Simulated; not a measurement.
# Bi2Ag3Cl8S2, r2SCAN: a self-consistent calculation at fixed positions

Program: an electronic-structure code (development build), plane waves with its own PAW datasets. The cell is a known structure type with other elements put in, then strained and with its atoms displaced. It was generated, and needn't be a real material.

## Input

Lengths are in Å, energies in eV and positions fractional. Keys for the starting density, mixing and convergence are left out.

```yaml
crystal:
  lattice:
    - [-0.050746, 7.316494, 0.093156]
    - [6.479422, -3.702708, 0.00103]
    - [4.081867, -0.132977, -8.23947]
  atoms:
    - { symbol: Bi, position: [0.129697, 0.243599, 0.584976] }
    - { symbol: Bi, position: [0.877566, 0.758195, 0.426445] }
    - { symbol: Ag, position: [0.514197, 0.510154, 0.996056] }
    - { symbol: Ag, position: [0.008468, 0.494333, 0.990463] }
    - { symbol: Ag, position: [0.515499, 0.990106, 0.008217] }
    - { symbol: Cl, position: [0.765556, 0.011549, 0.482898] }
    - { symbol: Cl, position: [0.232202, 0.99044, 0.489716] }
    - { symbol: Cl, position: [0.4614, 0.401909, 0.711971] }
    - { symbol: Cl, position: [0.065133, 0.620144, 0.288059] }
    - { symbol: Cl, position: [0.547035, 0.616148, 0.284013] }
    - { symbol: Cl, position: [0.906515, 0.369667, 0.724865] }
    - { symbol: Cl, position: [0.940159, 0.868444, 0.87183] }
    - { symbol: Cl, position: [0.031749, 0.101051, 0.147818] }
    - { symbol: S, position: [0.627715, 0.248005, 0.121396] }
    - { symbol: S, position: [0.381473, 0.750356, 0.884122] }
kpoints:
  mp_grid: { grid: [3, 3, 2], shift: [0.0, 0.0, 0.5] }
magnetization:
  spin_polarized: false
scf:
  occupations: { method: fermi_dirac, width: 0.0947 }
  lower_state_search: "off"
hamiltonian:
  pseudopotentials: { kind: paw }
  xc: r2scan
basis:
  ecutwfc: 500
```

## Result

- Free energy: -58122.6895 eV per cell, -3874.8460 eV per atom (its zero depends on the PAW datasets)
- Energy extrapolated to zero smearing: -58122.5519 eV per cell
- Valence electrons: 155
- k-points at the start of the run: 9
- Spin: not polarised

Electrons near each atom are the smooth valence density's integral over a sphere (radii in Å: Bi 1.40, Ag 1.40, Cl 1.28, S 1.32). The spheres may overlap, only waves up to 11 Å⁻¹ are summed, and the values aren't ionic charges.

| Atom | Electrons |
|---|---|
| Bi 1 | 12.48 |
| Bi 2 | 12.64 |
| Ag 3 | 17.98 |
| Ag 4 | 17.95 |
| Ag 5 | 18.05 |
| Cl 6 | 6.23 |
| Cl 7 | 6.25 |
| Cl 8 | 6.21 |
| Cl 9 | 6.18 |
| Cl 10 | 6.20 |
| Cl 11 | 6.16 |
| Cl 12 | 6.16 |
| Cl 13 | 6.20 |
| S 14 | 5.33 |
| S 15 | 5.41 |

Long-wave Fourier components of the smooth valence density, as its integral over the cell times exp(-iG·r), in electrons:

| h k l | d, Å | Re | Im |
|---|---|---|---|
| 0 0 1 | 8.267 | 27.9 | -0.32 |
| 1 -1 0 | 6.192 | 5.35 | 3.30 |
| 0 1 1 | 6.191 | -5.65 | -2.63 |
| 1 0 0 | 6.185 | 4.91 | 4.37 |
| 0 1 0 | 5.804 | -12.5 | 2.58 |
| 1 -1 -1 | 5.702 | -23.8 | 3.92 |
| 1 0 1 | 5.546 | -21.5 | 3.50 |
| 1 0 -1 | 4.516 | -34.4 | 2.34 |
| 1 -1 1 | 4.442 | -33.9 | 4.54 |
| 0 1 2 | 4.395 | -29.9 | 0.33 |
| 0 0 2 | 4.134 | 46.5 | 2.57 |
| 0 1 -1 | 3.999 | -29.3 | 5.32 |
| 1 -1 -2 | 3.931 | -16.1 | 2.81 |
| 1 0 2 | 3.831 | -16.0 | 4.78 |

This state isn't known to be the ground state.
